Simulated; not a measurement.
# Zr4Ni, a composed functional: a self-consistent calculation at fixed positions

Program: an electronic-structure code (development build), plane waves with its own PAW datasets. The cell is a crystal's, with a point defect. It was generated, and needn't be a real material.

## Input

Lengths are in Å, energies in eV and positions fractional. Keys for the starting density, mixing and convergence are left out.

```yaml
crystal:
  lattice:
    - [-0.001974, -0.10293, 5.27893]
    - [3.299779, -3.407652, 2.701847]
    - [3.270994, 3.376894, -2.704287]
  atoms:
    - { symbol: Zr, position: [0.634775, 0.543357, 0.841327] }
    - { symbol: Zr, position: [0.170582, 0.189796, 0.508133] }
    - { symbol: Zr, position: [0.296901, 0.54198, 0.155115] }
    - { symbol: Zr, position: [0.794893, 0.852553, 0.476187] }
    - { symbol: Ni, position: [0.256346, 0.980973, 0.999165], spin: 2.0 }
kpoints:
  mp_grid: { grid: [3, 2, 2], shift: [0, 0, 0] }
magnetization:
  spin_polarized: true
scf:
  occupations: { method: fermi_dirac, width: 0.1488 }
hamiltonian:
  pseudopotentials: { kind: paw }
  xc:
    exchange: hjs_pbesol
    correlation: pbesol
    exx: { coeff: 0.152, omega: 0.217 }
basis:
  ecutwfc: 420
```

## Result

The hybrid ran on the mesh above. Its free energy and density were then corrected to a 5×4×4 mesh, by adding the change that a PBEsol run showed between the two meshes.

- Free energy: -22366.1025 eV per cell, -4473.2205 eV per atom (its zero depends on the PAW datasets)
- Valence electrons: 66
- k-points at the start of the run: 8
- Spin: collinear, with every site's spin moment under 0.01 μB

Electrons near each atom are the smooth valence density's integral over a sphere (radii in Å: Zr 1.40, Ni 1.38). The spheres may overlap, only waves up to 11 Å⁻¹ are summed, and the values aren't ionic charges.

| Atom | Electrons |
|---|---|
| Zr 1 | 9.99 |
| Zr 2 | 9.89 |
| Zr 3 | 9.94 |
| Zr 4 | 9.97 |
| Ni 5 | 17.84 |

Long-wave Fourier components of the smooth valence density, as its integral over the cell times exp(-iG·r), in electrons:

| h k l | d, Å | Re | Im |
|---|---|---|---|
| 0 1 0 | 4.705 | 7.45 | 5.46 |
| 0 0 1 | 4.662 | 8.24 | -0.66 |
| 1 1 -1 | 4.220 | 2.42 | -15.7 |
| 1 0 -1 | 4.116 | -1.06 | -14.4 |
| 1 1 0 | 4.112 | -0.96 | -15.6 |
| 1 0 0 | 4.064 | -2.21 | -16.4 |
| 0 1 -1 | 3.339 | -0.09 | 5.02 |
| 0 1 1 | 3.285 | 2.09 | 4.05 |
| 1 2 -1 | 2.639 | 16.5 | -15.9 |
| 2 1 -1 | 2.638 | 6.60 | 1.38 |
| 1 1 -2 | 2.624 | -13.2 | -11.2 |
| 1 2 0 | 2.599 | -11.3 | -9.29 |
| 1 0 -2 | 2.586 | 14.1 | -10.6 |
| 1 -1 -1 | 2.563 | -15.2 | -16.0 |

This state isn't known to be the ground state.
